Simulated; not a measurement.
# LaRu2Si2, a composed functional: a self-consistent calculation at fixed positions

Program: an electronic-structure code (development build), plane waves with its own PAW datasets. The cell is strained, with displaced atoms. It was generated, and needn't be a real material.

## Input

Lengths are in Å, energies in eV and positions fractional. Keys for the starting density, mixing and convergence are left out.

```yaml
crystal:
  lattice:
    - [0.004181, 4.246533, 0.047126]
    - [4.167954, 0.004181, -0.055139]
    - [2.151081, 2.069791, -5.083104]
  atoms:
    - { symbol: La, position: [0.008907, 0.029004, 0.954118], spin: 0.0 }
    - { symbol: Ru, position: [0.753884, 0.24166, 0.475456], spin: 2.0 }
    - { symbol: Ru, position: [0.247569, 0.774825, 0.487682], spin: 2.0 }
    - { symbol: Si, position: [0.370637, 0.406262, 0.220578], spin: 0.0 }
    - { symbol: Si, position: [0.546836, 0.632701, 0.778086], spin: 0.0 }
kpoints:
  mp_grid: { grid: [5, 5, 4], shift: [0, 0, 0] }
magnetization:
  spin_polarized: true
scf:
  occupations: { method: fermi_dirac }
hamiltonian:
  pseudopotentials: { kind: paw }
  xc:
    exchange: hjs_pbesol
    correlation: pbesol
    exx: { coeff: 0.277, omega: 0.258 }
basis:
  ecutwfc: 420
```

## Result

- Free energy: -19123.5659 eV per cell, -3824.7132 eV per atom (its zero depends on the PAW datasets)
- Energy extrapolated to zero smearing: -19123.5228 eV per cell
- Valence electrons: 51
- k-points at the start of the run: 51
- Spin: collinear
- Total spin moment of the cell: about 0.7 μB

Electrons near each atom are the smooth valence density's integral over a sphere (radii in Å: La 1.40, Ru 1.40, Si 1.40). The spheres may overlap, only waves up to 11 Å⁻¹ are summed, and the values aren't ionic charges. The spin moments are the program's own, from other spheres that don't overlap.

| Atom | Electrons | Spin moment, μB |
|---|---|---|
| La 1 | 8.22 | 0.01 |
| Ru 2 | 15.20 | 0.36 |
| Ru 3 | 15.25 | 0.21 |
| Si 4 | 3.80 | -0.01 |
| Si 5 | 3.78 | -0.01 |

Long-wave Fourier components of the smooth valence density, as its integral over the cell times exp(-iG·r), in electrons:

| h k l | d, Å | Re | Im |
|---|---|---|---|
| 0 0 1 | 5.077 | -18.4 | -0.95 |
| 1 0 0 | 3.948 | 3.15 | -1.19 |
| 0 1 1 | 3.891 | -0.53 | 0.75 |
| 1 0 1 | 3.887 | 3.64 | 0.72 |
| 0 1 0 | 3.820 | 5.23 | -0.79 |
| 1 1 1 | 2.978 | -13.1 | -0.61 |
| 1 -1 0 | 2.970 | -13.2 | 0.41 |
| 1 0 -1 | 2.675 | 2.49 | -0.81 |
| 0 1 2 | 2.661 | 6.61 | 1.67 |
| 1 0 2 | 2.619 | 2.45 | 1.50 |
| 1 -1 -1 | 2.603 | 19.8 | -1.43 |
| 0 1 -1 | 2.594 | 2.18 | -1.26 |
| 1 1 2 | 2.572 | 18.8 | 3.76 |
| 1 1 0 | 2.565 | 19.4 | -1.52 |

This state isn't known to be the ground state.
